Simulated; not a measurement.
# Ir6B8Hf2, a composed functional: a self-consistent calculation at fixed positions

Program: an electronic-structure code (development build), plane waves with its own PAW datasets. The cell is a crystal's, with a point defect. It was generated, and needn't be a real material.

## Input

Lengths are in Å, energies in eV and positions fractional. Keys for the starting density, mixing and convergence are left out.

```yaml
crystal:
  lattice:
    - [7.512161, 0.257555, -0.119276]
    - [-3.533031, 6.419711, 0.122649]
    - [-0.055103, 0.033613, 3.518109]
  atoms:
    - { symbol: Ir, position: [0.078228, 0.331321, 0.259274] }
    - { symbol: B, position: [0.746459, 0.065635, 0.738133] }
    - { symbol: Ir, position: [0.665123, 0.75632, 0.27268] }
    - { symbol: Ir, position: [0.929161, 0.670985, 0.749905] }
    - { symbol: Ir, position: [0.252462, 0.936442, 0.254686] }
    - { symbol: Ir, position: [0.332683, 0.252063, 0.758669] }
    - { symbol: Hf, position: [0.346899, 0.66205, 0.776163] }
    - { symbol: Hf, position: [0.670262, 0.348818, 0.24569] }
    - { symbol: B, position: [0.996964, 0.000664, 0.014297] }
    - { symbol: B, position: [0.008014, 0.002762, 0.494595] }
    - { symbol: Ir, position: [0.396595, 0.440117, 0.257717] }
    - { symbol: B, position: [0.975277, 0.40194, 0.744392] }
    - { symbol: B, position: [0.56299, 0.960388, 0.225378] }
    - { symbol: B, position: [0.610468, 0.558799, 0.760602] }
    - { symbol: B, position: [0.035929, 0.60122, 0.257468] }
    - { symbol: B, position: [0.426087, 0.028639, 0.72206] }
kpoints:
  mp_grid: { grid: [3, 3, 5], shift: [0.0, 0.0, 0.0] }
magnetization:
  spin_polarized: false
scf:
  occupations: { method: fermi_dirac, width: 0.1034 }
  lower_state_search: "off"
hamiltonian:
  pseudopotentials: { kind: paw }
  xc:
    exchange: { pbe: { weight: 1.0, kappa: 1.19, mu: 0.1551 } }
    correlation: pbe
basis:
  ecutwfc: 420
```

## Result

- Free energy: -103528.3744 eV per cell, -6470.5234 eV per atom (its zero depends on the PAW datasets)
- Energy extrapolated to zero smearing: -103528.2416 eV per cell
- Valence electrons: 178
- k-points at the start of the run: 23
- Spin: not polarised

Electrons near each atom are the smooth valence density's integral over a sphere (radii in Å: Ir 1.40, B 1.15, Hf 1.40). The spheres may overlap, only waves up to 11 Å⁻¹ are summed, and the values aren't ionic charges.

| Atom | Electrons |
|---|---|
| Ir 1 | 16.94 |
| B 2 | 2.37 |
| Ir 3 | 16.72 |
| Ir 4 | 16.53 |
| Ir 5 | 16.51 |
| Ir 6 | 17.32 |
| Hf 7 | 24.52 |
| Hf 8 | 24.34 |
| B 9 | 3.06 |
| B 10 | 3.11 |
| Ir 11 | 18.31 |
| B 12 | 3.19 |
| B 13 | 3.08 |
| B 14 | 3.43 |
| B 15 | 3.29 |
| B 16 | 3.24 |

Long-wave Fourier components of the smooth valence density, as its integral over the cell times exp(-iG·r), in electrons:

| h k l | d, Å | Re | Im |
|---|---|---|---|
| 1 0 0 | 6.705 | -21.9 | -19.9 |
| 0 1 0 | 6.536 | -34.5 | 1.40 |
| 1 -1 0 | 6.318 | 11.2 | -6.78 |
| 1 1 0 | 3.885 | 8.71 | -3.64 |
| 2 -1 0 | 3.748 | 9.46 | -7.63 |
| 1 -2 0 | 3.659 | 10.5 | -4.25 |
| 0 0 1 | 3.516 | 0.93 | -19.8 |
| 2 0 0 | 3.352 | -15.4 | 10.2 |
| 0 2 0 | 3.268 | -22.7 | 15.3 |
| 2 -2 0 | 3.159 | -26.9 | 13.3 |
| 1 0 -1 | 3.138 | -22.2 | -8.52 |
| 0 1 1 | 3.124 | -26.1 | 1.34 |
| 1 -1 -1 | 3.123 | 5.81 | 5.27 |
| 1 0 1 | 3.091 | 18.5 | 3.32 |

This state isn't known to be the ground state.
